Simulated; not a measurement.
# PtClNa3, r2SCAN: a self-consistent calculation at fixed positions

Program: an electronic-structure code (development build), plane waves with its own PAW datasets. The cell is a known structure type with other elements put in, at an estimated volume. It was generated, and needn't be a real material.

## Input

Lengths are in Å, energies in eV and positions fractional. Keys for the starting density, mixing and convergence are left out.

```yaml
crystal:
  lattice:
    - [4.679039, 0.0, 0.0]
    - [0.0, 4.679039, 0.0]
    - [0.0, 0.0, 4.679039]
  atoms:
    - { symbol: Pt, position: [0.0, 0.0, 0.0] }
    - { symbol: Cl, position: [0.5, 0.5, 0.5] }
    - { symbol: Na, position: [0.5, 0.0, 0.0] }
    - { symbol: Na, position: [0.0, 0.5, 0.0] }
    - { symbol: Na, position: [0.0, 0.0, 0.5] }
kpoints:
  mp_grid: { grid: [4, 4, 4], shift: [0.0, 0.0, 0.0] }
magnetization:
  spin_polarized: false
scf:
  occupations: { method: fermi_dirac }
  lower_state_search: "off"
hamiltonian:
  pseudopotentials: { kind: paw }
  xc: r2scan
basis:
  ecutwfc: 500
```

## Result

- Free energy: -18086.7706 eV per cell, -3617.3541 eV per atom (its zero depends on the PAW datasets)
- Energy extrapolated to zero smearing: -18086.7706 eV per cell
- Valence electrons: 52
- k-points at the start of the run: 10
- Spin: not polarised

Electrons near each atom are the smooth valence density's integral over a sphere (radii in Å: Pt 1.40, Cl 1.28, Na 1.40). The spheres may overlap, only waves up to 11 Å⁻¹ are summed, and the values aren't ionic charges.

| Atom | Electrons |
|---|---|
| Pt 1 | 17.46 |
| Cl 2 | 6.17 |
| Na 3 | 8.77 |
| Na 4 | 8.77 |
| Na 5 | 8.77 |

Long-wave Fourier components of the smooth valence density, as its integral over the cell times exp(-iG·r), in electrons:

| h k l | d, Å | Re | Im |
|---|---|---|---|
| 0 0 1 | 4.679 | 17.1 | 0.00 |
| 0 1 0 | 4.679 | 17.1 | 0.00 |
| 1 0 0 | 4.679 | 17.1 | 0.00 |
| 0 1 1 | 3.309 | 9.26 | 0.00 |
| 0 1 -1 | 3.309 | 9.26 | 0.00 |
| 1 0 1 | 3.309 | 9.26 | 0.00 |
| 1 0 -1 | 3.309 | 9.26 | 0.00 |
| 1 1 0 | 3.309 | 9.26 | 0.00 |
| 1 -1 0 | 3.309 | 9.26 | 0.00 |
| 1 1 1 | 2.701 | -12.1 | 0.00 |
| 1 1 -1 | 2.701 | -12.1 | 0.00 |
| 1 -1 1 | 2.701 | -12.1 | 0.00 |
| 1 -1 -1 | 2.701 | -12.1 | 0.00 |
| 0 0 2 | 2.340 | 28.1 | 0.00 |

This state isn't known to be the ground state.
